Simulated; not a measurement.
# LaBiGa3, a composed functional: a self-consistent calculation at fixed positions

Program: an electronic-structure code (development build), plane waves with its own PAW datasets. The cell is a known structure type with other elements put in, then strained and with its atoms displaced. It was generated, and needn't be a real material.

## Input

Lengths are in Å, energies in eV and positions fractional. Keys for the starting density, mixing and convergence are left out.

```yaml
crystal:
  lattice:
    - [0.006359, 4.469221, 0.016584]
    - [4.526675, 0.006359, 0.062179]
    - [2.190688, 2.217565, -5.505138]
  atoms:
    - { symbol: La, position: [0.118498, 0.158989, 0.720946] }
    - { symbol: Bi, position: [0.482683, 0.466017, 0.012171] }
    - { symbol: Ga, position: [0.88504, 0.363091, 0.225892] }
    - { symbol: Ga, position: [0.360198, 0.888015, 0.236785] }
    - { symbol: Ga, position: [0.733193, 0.754538, 0.50924] }
kpoints:
  mp_grid: { grid: [3, 3, 2], shift: [0, 0, 0] }
magnetization:
  spin_polarized: false
scf:
  occupations: { method: fermi_dirac, width: 0.0858 }
hamiltonian:
  pseudopotentials: { kind: paw }
  xc:
    exchange: pbe
    correlation: pbe
    exx: { coeff: 0.218, omega: 0.256 }
basis:
  ecutwfc: 420
```

## Result

The hybrid ran on the mesh above. Its free energy and density were then corrected to a 4×4×3 mesh, by adding the change that a PBE run showed between the two meshes.

- Free energy: -30003.9441 eV per cell, -6000.7888 eV per atom (its zero depends on the PAW datasets)
- Valence electrons: 65
- k-points at the start of the run: 10
- Spin: not polarised

Electrons near each atom are the smooth valence density's integral over a sphere (radii in Å: La 1.40, Bi 1.40, Ga 1.40). The spheres may overlap, only waves up to 11 Å⁻¹ are summed, and the values aren't ionic charges.

| Atom | Electrons |
|---|---|
| La 1 | 8.10 |
| Bi 2 | 13.26 |
| Ga 3 | 12.20 |
| Ga 4 | 12.20 |
| Ga 5 | 12.05 |

Long-wave Fourier components of the smooth valence density, as its integral over the cell times exp(-iG·r), in electrons:

| h k l | d, Å | Re | Im |
|---|---|---|---|
| 0 0 1 | 5.543 | 1.84 | -15.4 |
| 0 1 0 | 4.231 | -5.46 | 1.99 |
| 1 0 0 | 4.155 | -5.83 | 4.10 |
| 0 1 1 | 4.150 | -8.24 | -9.66 |
| 1 0 1 | 4.135 | -7.24 | -6.47 |
| 1 1 1 | 3.184 | 3.24 | -0.15 |
| 1 -1 0 | 3.176 | 3.24 | 1.15 |
| 0 1 -1 | 2.901 | -9.82 | -12.0 |
| 1 0 -1 | 2.858 | -7.27 | -11.0 |
| 1 0 2 | 2.838 | -10.8 | 10.5 |
| 0 1 2 | 2.825 | -11.1 | 11.7 |
| 1 1 0 | 2.791 | -2.17 | -19.2 |
| 1 -1 1 | 2.772 | -5.31 | 18.2 |
| 0 0 2 | 2.771 | -4.10 | -7.40 |

This state isn't known to be the ground state.
